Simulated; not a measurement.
# Mn2Ge2Eu, r2SCAN: a self-consistent calculation at fixed positions

Program: an electronic-structure code (development build), plane waves with its own PAW datasets. The cell is a known structure type with other elements put in, at an estimated volume. It was generated, and needn't be a real material.

## Input

Lengths are in Å, energies in eV and positions fractional. Keys for the starting density, mixing and convergence are left out.

```yaml
crystal:
  lattice:
    - [4.344525, 0.0, 0.0]
    - [-2.172262, 3.76247, 0.0]
    - [0.0, 0.0, 7.147414]
  atoms:
    - { symbol: Mn, position: [0.3333, 0.6667, 0.6308] }
    - { symbol: Mn, position: [0.6667, 0.3333, 0.3692] }
    - { symbol: Ge, position: [0.6667, 0.3333, 0.7471] }
    - { symbol: Ge, position: [0.3333, 0.6667, 0.2529] }
    - { symbol: Eu, position: [0.0, 0.0, 0.0] }
kpoints:
  mp_grid: { grid: [5, 5, 3], shift: [0.0, 0.0, 0.5] }
magnetization:
  spin_polarized: false
scf:
  occupations: { method: fermi_dirac }
  lower_state_search: standard
hamiltonian:
  pseudopotentials: { kind: paw }
  xc: r2scan
basis:
  ecutwfc: 500
```

## Result

- Free energy: -25183.5430 eV per cell, -5036.7086 eV per atom (its zero depends on the PAW datasets)
- Energy extrapolated to zero smearing: -25183.3375 eV per cell
- Valence electrons: 75
- k-points at the start of the run: 24
- Spin: not polarised

Electrons near each atom are the smooth valence density's integral over a sphere (radii in Å: Mn 1.40, Ge 1.40, Eu 1.40). The spheres may overlap, only waves up to 11 Å⁻¹ are summed, and the values aren't ionic charges.

| Atom | Electrons |
|---|---|
| Mn 1 | 14.07 |
| Mn 2 | 14.07 |
| Ge 3 | 12.97 |
| Ge 4 | 12.97 |
| Eu 5 | 14.62 |

Long-wave Fourier components of the smooth valence density, as its integral over the cell times exp(-iG·r), in electrons:

| h k l | d, Å | Re | Im |
|---|---|---|---|
| 0 0 1 | 7.147 | -4.48 | 0.00 |
| 0 1 0 | 3.763 | -11.2 | 0.00 |
| 1 0 0 | 3.763 | -11.2 | 0.00 |
| 1 -1 0 | 3.763 | -11.2 | 0.00 |
| 0 0 2 | 3.574 | -12.0 | 0.00 |
| 0 1 1 | 3.329 | 21.8 | 0.00 |
| 0 1 -1 | 3.329 | 14.2 | 0.00 |
| 1 0 1 | 3.329 | 14.2 | 0.00 |
| 1 0 -1 | 3.329 | 21.8 | 0.00 |
| 1 -1 1 | 3.329 | 21.8 | 0.00 |
| 1 -1 -1 | 3.329 | 14.3 | 0.00 |
| 0 1 2 | 2.591 | 33.4 | 0.00 |
| 0 1 -2 | 2.591 | 2.27 | 0.00 |
| 1 0 2 | 2.591 | 2.27 | 0.00 |

This state isn't known to be the ground state.
